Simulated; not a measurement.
# C3H6, a composed functional: a self-consistent calculation at fixed positions

Program: an electronic-structure code (development build), plane waves with its own PAW datasets. The system is an isolated atom, molecule or cluster in a periodic box.

## Input

Lengths are in Å, energies in eV and positions fractional. Keys for the starting density, mixing and convergence are left out.

```yaml
crystal:
  lattice:
    - [11.555349, 0.0, 0.0]
    - [0.0, 12.781217, 0.0]
    - [0.0, 0.0, 12.977525]
  atoms:
    - { symbol: C, position: [0.508923029, 0.451973657, 0.576107656] }
    - { symbol: C, position: [0.448864424, 0.46646904, 0.474105445] }
    - { symbol: C, position: [0.444663017, 0.566427589, 0.438033373] }
    - { symbol: H, position: [0.516639812, 0.36868683, 0.599283241] }
    - { symbol: H, position: [0.449898966, 0.486613254, 0.636890227] }
    - { symbol: H, position: [0.59220042, 0.486037694, 0.579664924] }
    - { symbol: H, position: [0.418912768, 0.397499143, 0.433205085] }
    - { symbol: H, position: [0.479762577, 0.63131317, 0.484262541] }
    - { symbol: H, position: [0.40779958, 0.575508686, 0.363109773] }
kpoints:
  mp_grid: { grid: [1, 1, 1], shift: [0.0, 0.0, 0.0] }
magnetization:
  spin_polarized: false
scf:
  occupations: { method: fermi_dirac }
  lower_state_search: "off"
hamiltonian:
  pseudopotentials: { kind: paw }
  xc: { exchange: slater, correlation: pbe }
basis:
  ecutwfc: 420
```

## Result

- Free energy: -802.4258 eV per cell, -89.1584 eV per atom (its zero depends on the PAW datasets)
- Energy extrapolated to zero smearing: -802.4258 eV per cell
- Valence electrons: 18
- k-points at the start of the run: 1
- Spin: not polarised

Electrons near each atom are the smooth valence density's integral over a sphere (radii in Å: C 1.06, H 0.66). The spheres may overlap, only waves up to 11 Å⁻¹ are summed, and the values aren't ionic charges.

| Atom | Electrons |
|---|---|
| C 1 | 4.62 |
| C 2 | 4.54 |
| C 3 | 4.52 |
| H 4 | 0.83 |
| H 5 | 0.80 |
| H 6 | 0.89 |
| H 7 | 0.85 |
| H 8 | 0.83 |
| H 9 | 0.87 |

Long-wave Fourier components of the smooth valence density, as its integral over the cell times exp(-iG·r), in electrons:

| h k l | d, Å | Re | Im |
|---|---|---|---|
| 0 0 1 | 12.977 | -15.7 | 0.20 |
| 0 1 0 | 12.781 | -16.0 | -0.68 |
| 1 0 0 | 11.555 | -16.4 | -3.11 |
| 0 1 1 | 9.106 | 15.6 | 0.31 |
| 0 1 -1 | 9.106 | 12.3 | 0.83 |
| 1 0 1 | 8.630 | 12.9 | 2.36 |
| 1 0 -1 | 8.630 | 15.7 | 3.09 |
| 1 1 0 | 8.572 | 15.1 | 3.44 |
| 1 -1 0 | 8.572 | 14.1 | 2.05 |
| 1 1 1 | 7.152 | -13.4 | -2.74 |
| 1 1 -1 | 7.152 | -12.8 | -3.21 |
| 1 -1 1 | 7.152 | -9.57 | -1.28 |
| 1 -1 -1 | 7.152 | -15.1 | -2.38 |
| 0 0 2 | 6.489 | 10.0 | 0.02 |

This state isn't known to be the ground state.
